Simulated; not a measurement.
# PbCdLi2, PBE: a self-consistent calculation at fixed positions

Program: an electronic-structure code (development build), plane waves with its own PAW datasets. The cell is strained, with displaced atoms. It was generated, and needn't be a real material.

## Input

Lengths are in Å, energies in eV and positions fractional. Keys for the starting density, mixing and convergence are left out.

```yaml
crystal:
  lattice:
    - [0.003882, 3.307757, 3.272631]
    - [3.344361, -0.025057, 3.30157]
    - [3.298608, 3.290943, 0.020696]
  atoms:
    - { symbol: Pb, position: [0.483503, 0.49977, 0.524484] }
    - { symbol: Cd, position: [0.007069, 0.023704, 0.003763] }
    - { symbol: Li, position: [0.253897, 0.281217, 0.25268] }
    - { symbol: Li, position: [0.817471, 0.754002, 0.742649] }
kpoints:
  mp_grid: { grid: [5, 5, 5], shift: [0.0, 0.0, 0.0] }
magnetization:
  spin_polarized: false
scf:
  occupations: { method: gaussian, width: 0.0137 }
  lower_state_search: "off"
hamiltonian:
  pseudopotentials: { kind: paw }
  xc: pbe
basis:
  ecutwfc: 420
```

## Result

- Free energy: -20570.9825 eV per cell, -5142.7456 eV per atom (its zero depends on the PAW datasets)
- Energy extrapolated to zero smearing: -20570.9823 eV per cell
- Valence electrons: 40
- k-points at the start of the run: 63
- Spin: not polarised

Electrons near each atom are the smooth valence density's integral over a sphere (radii in Å: Pb 1.40, Cd 1.40, Li 1.40). The spheres may overlap, only waves up to 11 Å⁻¹ are summed, and the values aren't ionic charges.

| Atom | Electrons |
|---|---|
| Pb 1 | 12.15 |
| Cd 2 | 18.78 |
| Li 3 | 2.85 |
| Li 4 | 2.90 |

Long-wave Fourier components of the smooth valence density, as its integral over the cell times exp(-iG·r), in electrons:

| h k l | d, Å | Re | Im |
|---|---|---|---|
| 0 1 0 | 3.852 | 5.59 | -2.26 |
| 1 1 1 | 3.813 | 5.44 | -2.74 |
| 1 0 0 | 3.807 | 7.04 | -1.82 |
| 0 0 1 | 3.781 | 6.10 | 1.04 |
| 0 1 1 | 3.319 | 18.4 | -3.35 |
| 1 0 1 | 3.312 | 18.7 | -0.57 |
| 1 1 0 | 3.276 | 18.4 | -0.58 |
| 1 -1 0 | 2.359 | 19.5 | 1.38 |
| 1 2 1 | 2.349 | 18.7 | -5.54 |
| 0 1 -1 | 2.332 | 19.4 | -0.93 |
| 1 1 2 | 2.330 | 18.9 | -4.65 |
| 2 1 1 | 2.326 | 18.5 | -4.11 |
| 1 0 -1 | 2.314 | 19.0 | 0.40 |
| 0 2 1 | 2.014 | 5.18 | -2.41 |

This state isn't known to be the ground state.
